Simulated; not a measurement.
# F6ZrCd, PBEsol with spin-orbit coupling: a self-consistent calculation at fixed positions

Program: an electronic-structure code (development build), plane waves with its own PAW datasets. The cell is a known structure type with other elements put in, at an estimated volume. It was generated, and needn't be a real material.

## Input

Lengths are in Å, energies in eV and positions fractional. Keys for the starting density, mixing and convergence are left out.

```yaml
crystal:
  lattice:
    - [5.185789, 0.0, 0.0]
    - [-2.592895, 4.491027, 0.0]
    - [0.0, -2.994015, 4.808586]
  atoms:
    - { symbol: F, position: [0.2385, 0.857, 0.7855] }
    - { symbol: F, position: [0.9285, 0.167, 0.7855] }
    - { symbol: F, position: [0.6185, 0.547, 0.7855] }
    - { symbol: F, position: [0.7615, 0.143, 0.2145] }
    - { symbol: F, position: [0.0715, 0.833, 0.2145] }
    - { symbol: F, position: [0.3815, 0.453, 0.2145] }
    - { symbol: Zr, position: [0.0, 0.0, 0.0] }
    - { symbol: Cd, position: [0.5, 0.0, 0.5] }
kpoints:
  mp_grid: { grid: [4, 5, 4], shift: [0.0, 0.0, 0.5] }
magnetization:
  noncollinear: true
  spin_orbit: true
scf:
  occupations: { method: cold, width: 0.0691 }
hamiltonian:
  pseudopotentials: { kind: paw_fr }
  xc: pbesol
basis:
  ecutwfc: 420
```

## Result

- Free energy: -17126.1607 eV per cell, -2140.7701 eV per atom (its zero depends on the PAW datasets)
- Energy extrapolated to zero smearing: -17126.1607 eV per cell
- Valence electrons: 74
- k-points at the start of the run: 40
- Spin: spinor wavefunctions, with every site's spin moment under 0.01 μB

Electrons near each atom are the smooth valence density's integral over a sphere (radii in Å: F 0.96, Zr 1.40, Cd 1.40). The spheres may overlap, only waves up to 11 Å⁻¹ are summed, and the values aren't ionic charges.

| Atom | Electrons |
|---|---|
| F 1 | 6.77 |
| F 2 | 6.77 |
| F 3 | 6.77 |
| F 4 | 6.77 |
| F 5 | 6.77 |
| F 6 | 6.77 |
| Zr 7 | 11.43 |
| Cd 8 | 18.55 |

Long-wave Fourier components of the smooth valence density, as its integral over the cell times exp(-iG·r), in electrons:

| h k l | d, Å | Re | Im |
|---|---|---|---|
| 0 0 1 | 4.809 | 0.47 | 0.00 |
| 1 0 0 | 4.288 | -5.06 | 0.00 |
| 0 1 -1 | 4.288 | -5.06 | 0.00 |
| 1 -1 0 | 4.288 | -5.06 | 0.00 |
| 1 0 -1 | 3.812 | 24.5 | 0.00 |
| 1 -1 1 | 3.812 | 24.5 | 0.00 |
| 0 1 0 | 3.812 | 24.5 | 0.00 |
| 0 1 -2 | 2.812 | 17.7 | 0.00 |
| 1 0 1 | 2.812 | 17.7 | 0.00 |
| 1 -1 -1 | 2.812 | 17.7 | 0.00 |
| 2 -1 0 | 2.593 | 2.37 | 0.00 |
| 1 1 -1 | 2.593 | 2.37 | 0.00 |
| 1 -2 1 | 2.593 | 2.37 | 0.00 |
| 1 0 -2 | 2.427 | -8.53 | 0.00 |

This state isn't known to be the ground state.
